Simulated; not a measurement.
# K4Cu4O4, BLYP: a self-consistent calculation at fixed positions

Program: an electronic-structure code (development build), plane waves with its own PAW datasets. The cell matches entry 1537408 of the Crystallography Open Database, at 1.017 times its volume per atom.

## Input

Lengths are in Å, energies in eV and positions fractional. Keys for the starting density, mixing and convergence are left out.

```yaml
crystal:
  lattice:
    - [-4.6867426, 4.6867426, 2.7456668]
    - [4.6867426, -4.6867426, 2.7456668]
    - [4.6867426, 4.6867426, -2.7456668]
  atoms:
    - { symbol: K, position: [0.25, 0.434, 0.184] }
    - { symbol: K, position: [0.566, 0.75, 0.816] }
    - { symbol: K, position: [0.25, 0.066, 0.816] }
    - { symbol: K, position: [0.934, 0.75, 0.184] }
    - { symbol: Cu, position: [0.897, 0.1, 0.497] }
    - { symbol: Cu, position: [0.9, 0.397, 0.797] }
    - { symbol: Cu, position: [0.603, 0.4, 0.503] }
    - { symbol: Cu, position: [0.6, 0.103, 0.203] }
    - { symbol: O, position: [0.75, 0.93, 0.18] }
    - { symbol: O, position: [0.07, 0.25, 0.82] }
    - { symbol: O, position: [0.75, 0.57, 0.82] }
    - { symbol: O, position: [0.43, 0.25, 0.18] }
kpoints:
  mp_grid: { grid: [4, 4, 3], shift: [0.5, 0.5, 0.0] }
magnetization:
  spin_polarized: false
scf:
  occupations: { method: fermi_dirac, width: 0.1048 }
  lower_state_search: "off"
hamiltonian:
  pseudopotentials: { kind: paw }
  xc: blyp
basis:
  ecutwfc: 420
```

## Result

- Free energy: -34988.3279 eV per cell, -2915.6940 eV per atom (its zero depends on the PAW datasets)
- Energy extrapolated to zero smearing: -34988.3275 eV per cell
- Valence electrons: 136
- k-points at the start of the run: 24
- Spin: not polarised

Electrons near each atom are the smooth valence density's integral over a sphere (radii in Å: K 1.40, Cu 1.40, O 0.95). The spheres may overlap, only waves up to 11 Å⁻¹ are summed, and the values aren't ionic charges.

| Atom | Electrons |
|---|---|
| K 1 | 7.93 |
| K 2 | 7.93 |
| K 3 | 7.93 |
| K 4 | 7.93 |
| Cu 5 | 18.25 |
| Cu 6 | 18.25 |
| Cu 7 | 18.25 |
| Cu 8 | 18.25 |
| O 9 | 5.55 |
| O 10 | 5.55 |
| O 11 | 5.55 |
| O 12 | 5.55 |

Long-wave Fourier components of the smooth valence density, as the integral over the cell of the density times exp(-iG·r), in electrons:

| h k l | d, Å | Re | Im |
|---|---|---|---|
| 0 0 1 | 6.628 | -2.77 | 0.00 |
| 1 -1 0 | 6.628 | -2.77 | 0.00 |
| 0 1 0 | 4.738 | 0.00 | -38.4 |
| 0 1 -1 | 4.738 | 0.00 | 38.4 |
| 1 0 0 | 4.738 | 0.00 | 38.4 |
| 1 0 -1 | 4.738 | 0.00 | -38.4 |
| 1 -1 1 | 4.687 | -11.1 | 0.00 |
| 1 -1 -1 | 4.687 | -11.1 | 0.00 |
| 0 1 1 | 3.332 | 0.00 | -9.32 |
| 0 1 -2 | 3.332 | 0.00 | 8.13 |
| 1 0 1 | 3.332 | 0.00 | 8.13 |
| 1 0 -2 | 3.332 | 0.00 | -9.32 |
| 1 -2 0 | 3.332 | 0.00 | 8.14 |
| 1 -2 1 | 3.332 | 0.00 | -9.32 |

This state isn't known to be the ground state.
